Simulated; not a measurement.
# ScSi2, PBE: a self-consistent calculation at fixed positions

Program: an electronic-structure code (development build), plane waves with its own PAW datasets. The cell is a known structure type with other elements put in, then strained and with its atoms displaced. It was generated, and needn't be a real material.

## Input

Lengths are in Å, energies in eV and positions fractional. Keys for the starting density, mixing and convergence are left out.

```yaml
crystal:
  lattice:
    - [1.853781, 3.312364, 0.0211]
    - [-1.942422, 3.363541, -0.011667]
    - [0.034922, 0.005804, 4.105265]
  atoms:
    - { symbol: Sc, position: [0.950799, 0.005698, 0.979361] }
    - { symbol: Si, position: [0.343557, 0.374701, 0.52423] }
    - { symbol: Si, position: [0.635953, 0.665738, 0.489813] }
kpoints:
  mp_grid: { grid: [6, 5, 5], shift: [0.5, 0.5, 0.0] }
magnetization:
  spin_polarized: false
scf:
  occupations: { method: fermi_dirac }
  lower_state_search: "off"
hamiltonian:
  pseudopotentials: { kind: paw }
  xc: pbe
basis:
  ecutwfc: 420
```

## Result

- Free energy: -3407.4067 eV per cell, -1135.8022 eV per atom (its zero depends on the PAW datasets)
- Energy extrapolated to zero smearing: -3407.3778 eV per cell
- Valence electrons: 19
- k-points at the start of the run: 75
- Spin: not polarised

Electrons near each atom are the smooth valence density's integral over a sphere (radii in Å: Sc 1.40, Si 1.40). The spheres may overlap, only waves up to 11 Å⁻¹ are summed, and the values aren't ionic charges.

| Atom | Electrons |
|---|---|
| Sc 1 | 9.52 |
| Si 2 | 3.98 |
| Si 3 | 3.95 |

Long-wave Fourier components of the smooth valence density, as its integral over the cell times exp(-iG·r), in electrons:

| h k l | d, Å | Re | Im |
|---|---|---|---|
| 0 0 1 | 4.105 | 3.69 | 1.23 |
| 0 1 0 | 3.337 | 5.07 | -0.01 |
| 1 1 0 | 3.337 | 5.95 | 1.94 |
| 1 0 0 | 3.261 | 4.71 | 1.96 |
| 0 1 -1 | 2.607 | 6.20 | -0.98 |
| 1 1 1 | 2.593 | 5.14 | 2.17 |
| 1 1 -1 | 2.585 | 5.81 | 0.76 |
| 1 0 1 | 2.574 | 5.85 | 2.35 |
| 0 1 1 | 2.572 | 6.34 | 0.36 |
| 1 0 -1 | 2.534 | 5.91 | 1.02 |
| 0 0 2 | 2.052 | 4.27 | 1.04 |
| 1 2 0 | 1.942 | 3.73 | 0.95 |
| 1 -1 0 | 1.897 | 3.43 | 1.25 |
| 2 1 0 | 1.897 | 2.97 | 2.08 |

This state isn't known to be the ground state.
